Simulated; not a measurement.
# F2AgCr, a composed functional: a self-consistent calculation at fixed positions

Program: an electronic-structure code (development build), plane waves with its own PAW datasets. The cell is a known structure type with other elements put in, then strained and with its atoms displaced. It was generated, and needn't be a real material.

## Input

Lengths are in Å, energies in eV and positions fractional. Keys for the starting density, mixing and convergence are left out.

```yaml
crystal:
  lattice:
    - [1.597552, 2.559433, 0.005653]
    - [-1.43482, 2.465479, 0.032175]
    - [-0.109011, -1.629869, 6.2606]
  atoms:
    - { symbol: F, position: [0.11183, 0.130765, 0.377537], spin: 0.0 }
    - { symbol: F, position: [0.877736, 0.86595, 0.618362], spin: 0.0 }
    - { symbol: Ag, position: [0.022614, 0.977318, 0.004058], spin: 0.0 }
    - { symbol: Cr, position: [0.484562, 0.496371, 0.506563], spin: 3.0 }
kpoints:
  mp_grid: { grid: [7, 7, 3], shift: [0, 0, 0] }
magnetization:
  spin_polarized: true
scf:
  occupations: { method: fermi_dirac, width: 0.0135 }
hamiltonian:
  pseudopotentials: { kind: paw }
  xc: { preset: r2scan0, exx: 0.135 }
basis:
  ecutwfc: 500
```

## Result

- Free energy: -12603.3074 eV per cell, -3150.8269 eV per atom (its zero depends on the PAW datasets)
- Energy extrapolated to zero smearing: -12603.3074 eV per cell
- Valence electrons: 47
- k-points at the start of the run: 74
- Spin: collinear
- Total spin moment of the cell: about 3.7 μB

Electrons near each atom are the smooth valence density's integral over a sphere (radii in Å: F 0.96, Ag 1.40, Cr 1.40). The spheres may overlap, only waves up to 11 Å⁻¹ are summed, and the values aren't ionic charges. The spin moments are the program's own, from other spheres that don't overlap.

| Atom | Electrons | Spin moment, μB |
|---|---|---|
| F 1 | 6.95 | 0.06 |
| F 2 | 6.99 | 0.07 |
| Ag 3 | 18.06 | -0.02 |
| Cr 4 | 15.03 | 2.85 |

Long-wave Fourier components of the smooth valence density, as its integral over the cell times exp(-iG·r), in electrons:

| h k l | d, Å | Re | Im |
|---|---|---|---|
| 0 0 1 | 6.272 | -4.81 | -0.05 |
| 0 0 2 | 3.136 | 23.4 | -1.43 |
| 1 0 0 | 2.639 | 10.2 | -2.21 |
| 1 0 -1 | 2.572 | 18.7 | -0.15 |
| 0 1 0 | 2.507 | 9.07 | 1.43 |
| 1 1 -1 | 2.482 | 9.30 | -0.85 |
| 1 1 0 | 2.433 | 18.7 | 0.98 |
| 0 1 -1 | 2.422 | 18.7 | 2.29 |
| 1 0 1 | 2.313 | 8.48 | -1.66 |
| 0 1 1 | 2.244 | 8.23 | 0.79 |
| 1 1 -2 | 2.199 | 7.91 | 1.83 |
| 1 0 -2 | 2.184 | -3.36 | -2.20 |
| 1 1 1 | 2.102 | -4.03 | -1.11 |
| 0 0 3 | 2.091 | 7.22 | 0.40 |

This state isn't known to be the ground state. A hybrid can settle in a wrong state on a partly filled d or f shell, so these values are doubtful.
